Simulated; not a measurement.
# Ni8B2Cs2, PBE: a self-consistent calculation at fixed positions

Program: an electronic-structure code (development build), plane waves with its own PAW datasets. The cell is a known structure type with other elements put in, at an estimated volume. It was generated, and needn't be a real material.

## Input

Lengths are in Å, energies in eV and positions fractional. Keys for the starting density, mixing and convergence are left out.

```yaml
crystal:
  lattice:
    - [2.403951, 4.163763, 0.0]
    - [-2.403951, 4.163763, 0.0]
    - [0.0, 0.0, 7.420783]
  atoms:
    - { symbol: Ni, position: [0.3333, 0.3334, 0.0] }
    - { symbol: Ni, position: [0.6666, 0.6667, 0.0] }
    - { symbol: B, position: [0.3333, 0.3334, 0.5] }
    - { symbol: B, position: [0.6666, 0.6667, 0.5] }
    - { symbol: Cs, position: [0.0, 0.0, 0.0] }
    - { symbol: Ni, position: [0.5, 0.5, 0.29] }
    - { symbol: Ni, position: [0.5, 0.0, 0.29] }
    - { symbol: Ni, position: [0.0, 0.5, 0.29] }
    - { symbol: Ni, position: [0.0, 0.5, 0.71] }
    - { symbol: Ni, position: [0.5, 0.0, 0.71] }
    - { symbol: Ni, position: [0.5, 0.5, 0.71] }
    - { symbol: Cs, position: [0.0, 0.0, 0.5] }
kpoints:
  mp_grid: { grid: [4, 4, 3], shift: [0.0, 0.0, 0.0] }
magnetization:
  spin_polarized: false
scf:
  occupations: { method: methfessel_paxton, width: 0.096 }
  lower_state_search: "off"
hamiltonian:
  pseudopotentials: { kind: paw }
  xc: pbe
basis:
  ecutwfc: 420
```

## Result

- Free energy: -58363.8023 eV per cell, -4863.6502 eV per atom (its zero depends on the PAW datasets)
- Energy extrapolated to zero smearing: -58363.7987 eV per cell
- Valence electrons: 168
- k-points at the start of the run: 14
- Spin: not polarised

Electrons near each atom are the smooth valence density's integral over a sphere (radii in Å: Ni 1.38, B 1.15, Cs 1.40). The spheres may overlap, only waves up to 11 Å⁻¹ are summed, and the values aren't ionic charges.

| Atom | Electrons |
|---|---|
| Ni 1 | 17.76 |
| Ni 2 | 17.76 |
| B 3 | 3.04 |
| B 4 | 3.04 |
| Cs 5 | 6.96 |
| Ni 6 | 18.13 |
| Ni 7 | 18.13 |
| Ni 8 | 18.13 |
| Ni 9 | 18.13 |
| Ni 10 | 18.13 |
| Ni 11 | 18.13 |
| Cs 12 | 7.00 |

Long-wave Fourier components of the smooth valence density, as its integral over the cell times exp(-iG·r), in electrons:

| h k l | d, Å | Re | Im |
|---|---|---|---|
| 0 0 1 | 7.421 | 3.37 | 0.00 |
| 0 1 0 | 4.164 | -38.4 | 0.01 |
| 1 0 0 | 4.164 | -38.4 | -0.01 |
| 1 1 0 | 4.164 | -38.4 | 0.00 |
| 0 0 2 | 3.710 | -36.3 | 0.00 |
| 0 1 1 | 3.631 | -5.69 | 0.00 |
| 0 1 -1 | 3.631 | -5.69 | 0.00 |
| 1 0 1 | 3.631 | -5.69 | 0.00 |
| 1 0 -1 | 3.631 | -5.69 | 0.00 |
| 1 1 1 | 3.631 | -5.68 | 0.00 |
| 1 1 -1 | 3.631 | -5.68 | 0.00 |
| 0 1 2 | 2.770 | 13.5 | 0.00 |
| 0 1 -2 | 2.770 | 13.5 | 0.00 |
| 1 0 2 | 2.770 | 13.5 | 0.00 |

This state isn't known to be the ground state.
